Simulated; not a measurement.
# F, a composed functional: a self-consistent calculation at fixed positions

Program: an electronic-structure code (development build), plane waves with its own PAW datasets. The cell is a known structure type with other elements put in, then strained and with its atoms displaced. It was generated, and needn't be a real material.

## Input

Lengths are in Å, energies in eV and positions fractional. Keys for the starting density, mixing and convergence are left out.

```yaml
crystal:
  lattice:
    - [0.004004, 1.862587, 1.895704]
    - [1.85152, 0.086871, 1.812837]
    - [1.922467, 1.850666, 0.015925]
  atoms:
    - { symbol: F, position: [0.840782, 0.9606, 0.085395] }
kpoints:
  mp_grid: { grid: [8, 9, 8], shift: [0.0, 0.5, 0.0] }
magnetization:
  spin_polarized: false
scf:
  occupations: { method: fermi_dirac, width: 0.1241 }
  lower_state_search: "off"
hamiltonian:
  pseudopotentials: { kind: paw }
  xc: { exchange: r2scan, correlation: pbesol }
basis:
  ecutwfc: 500
```

## Result

- Free energy: -806.8720 eV per cell, -806.8720 eV per atom (its zero depends on the PAW datasets)
- Energy extrapolated to zero smearing: -806.7948 eV per cell
- Valence electrons: 7
- k-points at the start of the run: 290
- Spin: not polarised

Electrons near each atom are the smooth valence density's integral over a sphere (radii in Å: F 0.96). The spheres may overlap, only waves up to 11 Å⁻¹ are summed, and the values aren't ionic charges.

| Atom | Electrons |
|---|---|
| F 1 | 6.26 |

Long-wave Fourier components of the smooth valence density, as its integral over the cell times exp(-iG·r), in electrons:

| h k l | d, Å | Re | Im |
|---|---|---|---|
| 1 1 1 | 2.175 | 3.15 | 2.72 |
| 1 0 0 | 2.167 | 2.24 | 3.49 |
| 0 0 1 | 2.146 | 3.54 | -2.11 |
| 0 1 0 | 2.040 | 3.82 | 0.97 |
| 0 1 1 | 1.883 | 3.43 | -1.02 |
| 1 1 0 | 1.843 | 1.11 | 3.32 |
| 1 0 1 | 1.810 | 3.06 | 1.53 |
| 1 0 -1 | 1.343 | 0.07 | 2.10 |
| 1 1 2 | 1.333 | 2.04 | 0.36 |
| 2 1 1 | 1.329 | -0.29 | 2.03 |
| 1 2 1 | 1.293 | 1.13 | 1.61 |
| 1 -1 0 | 1.278 | 1.41 | 1.32 |
| 0 1 -1 | 1.257 | 1.33 | 1.33 |
| 0 1 2 | 1.149 | 0.99 | -1.08 |

This state isn't known to be the ground state.
